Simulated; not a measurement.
# Mo8Al8B8, PBE: a self-consistent calculation at fixed positions

Program: an electronic-structure code (development build), plane waves with its own PAW datasets. The cell is a slab in vacuum. It was generated, and needn't be a real material.

## Input

Lengths are in Å, energies in eV and positions fractional. Keys for the starting density, mixing and convergence are left out.

```yaml
crystal:
  lattice:
    - [6.885726, 0.0, 0.0]
    - [0.574866, -3.103388, 0.0]
    - [0.0, 0.0, 27.25495079]
  atoms:
    - { symbol: Mo, position: [0.821989, 0.066536, 0.36472473], spin: 2.0 }
    - { symbol: Mo, position: [0.831148, 0.025716, 0.47339065], spin: -2.0 }
    - { symbol: Mo, position: [0.820809, 0.998654, 0.58041355], spin: 2.0 }
    - { symbol: Mo, position: [0.816343, 0.948494, 0.68722748], spin: -2.0 }
    - { symbol: Mo, position: [0.177943, 0.898393, 0.31416512], spin: 2.0 }
    - { symbol: Mo, position: [0.17775, 0.881565, 0.41923965], spin: -2.0 }
    - { symbol: Mo, position: [0.17652, 0.836722, 0.52650486], spin: 2.0 }
    - { symbol: Mo, position: [0.175684, 0.797687, 0.63437269], spin: -2.0 }
    - { symbol: Al, position: [0.397237, 0.280957, 0.36734779], spin: 0.0 }
    - { symbol: Al, position: [0.389473, 0.241967, 0.47330147], spin: 0.0 }
    - { symbol: Al, position: [0.392138, 0.21741, 0.58103149], spin: 0.0 }
    - { symbol: Al, position: [0.390773, 0.170659, 0.68753825], spin: 0.0 }
    - { symbol: Al, position: [0.608403, 0.688801, 0.31186995], spin: 0.0 }
    - { symbol: Al, position: [0.607392, 0.657692, 0.41578518], spin: 0.0 }
    - { symbol: Al, position: [0.604351, 0.616041, 0.52496454], spin: 0.0 }
    - { symbol: Al, position: [0.605763, 0.597349, 0.6327495], spin: 0.0 }
    - { symbol: B, position: [0.069512, 0.438464, 0.3679414], spin: 0.0 }
    - { symbol: B, position: [0.070382, 0.396423, 0.47374285], spin: 0.0 }
    - { symbol: B, position: [0.063848, 0.368315, 0.58037572], spin: 0.0 }
    - { symbol: B, position: [0.065755, 0.333215, 0.68813006], spin: 0.0 }
    - { symbol: B, position: [0.927455, 0.514501, 0.31246356], spin: 0.0 }
    - { symbol: B, position: [0.933284, 0.490215, 0.41935585], spin: 0.0 }
    - { symbol: B, position: [0.927198, 0.465486, 0.52698317], spin: 0.0 }
    - { symbol: B, position: [0.929383, 0.412075, 0.63396014], spin: 0.0 }
kpoints:
  mp_grid: { grid: [3, 6, 1], shift: [0.5, 0.5, 0.0] }
magnetization:
  spin_polarized: true
scf:
  occupations: { method: fermi_dirac, width: 0.0113 }
hamiltonian:
  pseudopotentials: { kind: paw }
  xc: pbe
efield:
  axis: 3
  dipole_correction: true
basis:
  ecutwfc: 420
```

## Result

- Free energy: -45194.8836 eV per cell, -1883.1202 eV per atom (its zero depends on the PAW datasets)
- Energy extrapolated to zero smearing: -45194.8814 eV per cell
- Valence electrons: 160
- k-points at the start of the run: 9
- Spin: collinear
- Total spin moment of the cell: about -0.1 μB

Electrons near each atom are the smooth valence density's integral over a sphere (radii in Å: Mo 1.40, Al 1.40, B 1.15). The spheres may overlap, only waves up to 11 Å⁻¹ are summed, and the values aren't ionic charges. The spin moments are the program's own, from other spheres that don't overlap.

| Atom | Electrons | Spin moment, μB |
|---|---|---|
| Mo 1 | 13.35 | 0.00 |
| Mo 2 | 13.38 | 0.00 |
| Mo 3 | 13.38 | 0.00 |
| Mo 4 | 12.81 | -0.02 |
| Mo 5 | 12.81 | -0.02 |
| Mo 6 | 13.41 | 0.00 |
| Mo 7 | 13.38 | 0.00 |
| Mo 8 | 13.29 | 0.00 |
| Al 9 | 2.87 | 0.00 |
| Al 10 | 2.87 | 0.00 |
| Al 11 | 2.84 | 0.00 |
| Al 12 | 2.33 | 0.00 |
| Al 13 | 2.36 | 0.00 |
| Al 14 | 2.84 | 0.00 |
| Al 15 | 2.82 | 0.00 |
| Al 16 | 2.86 | 0.00 |
| B 17 | 3.67 | 0.00 |
| B 18 | 3.69 | 0.00 |
| B 19 | 3.65 | 0.00 |
| B 20 | 3.07 | 0.00 |
| B 21 | 3.08 | 0.00 |
| B 22 | 3.67 | 0.00 |
| B 23 | 3.67 | 0.00 |
| B 24 | 3.65 | 0.00 |

Long-wave Fourier components of the smooth valence density, as the integral over the cell of the density times exp(-iG·r), in electrons:

| h k l | d, Å | Re | Im |
|---|---|---|---|
| 0 0 1 | 27.255 | -115 | -0.09 |
| 0 0 2 | 13.627 | 25.2 | 0.30 |
| 0 0 3 | 9.085 | 30.1 | -0.29 |
| 0 0 4 | 6.814 | -22.3 | -0.22 |
| 1 0 0 | 6.771 | 48.3 | 0.18 |
| 1 0 1 | 6.571 | -43.9 | -0.07 |
| 1 0 -1 | 6.571 | -26.6 | 0.45 |
| 1 0 2 | 6.063 | 13.1 | -0.39 |
| 1 0 -2 | 6.063 | 3.98 | -1.08 |
| 0 0 5 | 5.451 | -9.09 | 0.78 |
| 1 0 3 | 5.429 | 14.7 | 0.41 |
| 1 0 -3 | 5.429 | 2.32 | 0.84 |
| 1 0 4 | 4.803 | -13.6 | 0.11 |
| 1 0 -4 | 4.803 | 0.57 | -0.03 |

This state isn't known to be the ground state.
